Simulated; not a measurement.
# O8KRu4N, a composed functional: a self-consistent calculation at fixed positions

Program: an electronic-structure code (development build), plane waves with its own PAW datasets. The cell is a crystal's, with a point defect. It was generated, and needn't be a real material.

## Input

Lengths are in Å, energies in eV and positions fractional. Keys for the starting density, mixing and convergence are left out.

```yaml
crystal:
  lattice:
    - [0.001874, -0.01943, 3.194207]
    - [4.966675, -5.002033, 1.630775]
    - [4.996301, 5.033532, -1.624852]
  atoms:
    - { symbol: O, position: [0.153569, 0.375374, 0.701179] }
    - { symbol: O, position: [0.548995, 0.301509, 0.386549] }
    - { symbol: O, position: [0.845545, 0.609838, 0.290004] }
    - { symbol: O, position: [0.45395, 0.700034, 0.605557] }
    - { symbol: K, position: [0.508193, 0.990062, 0.999622] }
    - { symbol: Ru, position: [0.164407, 0.176802, 0.527585] }
    - { symbol: Ru, position: [0.33225, 0.480624, 0.178841] }
    - { symbol: Ru, position: [0.839015, 0.809079, 0.474148] }
    - { symbol: Ru, position: [0.648558, 0.508582, 0.82293] }
    - { symbol: O, position: [0.21307, 0.94706, 0.348206] }
    - { symbol: O, position: [0.142069, 0.658827, 0.942671] }
    - { symbol: O, position: [0.790225, 0.042949, 0.653631] }
    - { symbol: O, position: [0.845349, 0.35107, 0.058866] }
    - { symbol: "N", position: [0.931052, 0.475236, 0.436428] }
kpoints:
  mp_grid: { grid: [6, 3, 3], shift: [0.5, 0.5, 0.5] }
magnetization:
  spin_polarized: false
scf:
  occupations: { method: methfessel_paxton, width: 0.062 }
  lower_state_search: "off"
hamiltonian:
  pseudopotentials: { kind: paw }
  xc: { exchange: r2scan, correlation: pbesol }
total_charge: -2
basis:
  ecutwfc: 500
```

## Result

- Free energy: -30048.2245 eV per cell, -2146.3018 eV per atom (its zero depends on the PAW datasets)
- Energy extrapolated to zero smearing: -30048.2252 eV per cell
- Valence electrons: 128
- k-points at the start of the run: 27
- Spin: not polarised

Electrons near each atom are the smooth valence density's integral over a sphere (radii in Å: O 0.95, K 1.40, Ru 1.40, N 1.02). The spheres may overlap, only waves up to 11 Å⁻¹ are summed, and the values aren't ionic charges.

| Atom | Electrons |
|---|---|
| O 1 | 5.85 |
| O 2 | 5.81 |
| O 3 | 6.06 |
| O 4 | 5.79 |
| K 5 | 7.87 |
| Ru 6 | 15.88 |
| Ru 7 | 15.98 |
| Ru 8 | 15.84 |
| Ru 9 | 15.59 |
| O 10 | 5.79 |
| O 11 | 5.76 |
| O 12 | 5.78 |
| O 13 | 5.82 |
| N 14 | 4.99 |

Long-wave Fourier components of the smooth valence density, as its integral over the cell times exp(-iG·r), in electrons:

| h k l | d, Å | Re | Im |
|---|---|---|---|
| 0 0 1 | 7.086 | -20.1 | -1.91 |
| 0 1 0 | 7.041 | -21.4 | -0.52 |
| 0 1 -1 | 5.008 | -19.4 | -2.14 |
| 0 1 1 | 4.981 | -16.4 | 2.78 |
| 0 0 2 | 3.543 | 12.9 | 2.07 |
| 0 2 0 | 3.521 | 13.4 | 2.96 |
| 0 1 -2 | 3.171 | 30.3 | 3.99 |
| 0 2 -1 | 3.159 | 13.9 | 2.55 |
| 0 1 2 | 3.158 | 11.5 | -0.96 |
| 0 2 1 | 3.146 | 30.2 | -0.44 |
| 1 1 -1 | 3.054 | 0.12 | 0.54 |
| 1 1 0 | 3.043 | -5.46 | -1.68 |
| 1 0 -1 | 3.040 | -5.98 | 0.93 |
| 1 0 0 | 3.032 | 1.48 | 1.00 |

This state isn't known to be the ground state.
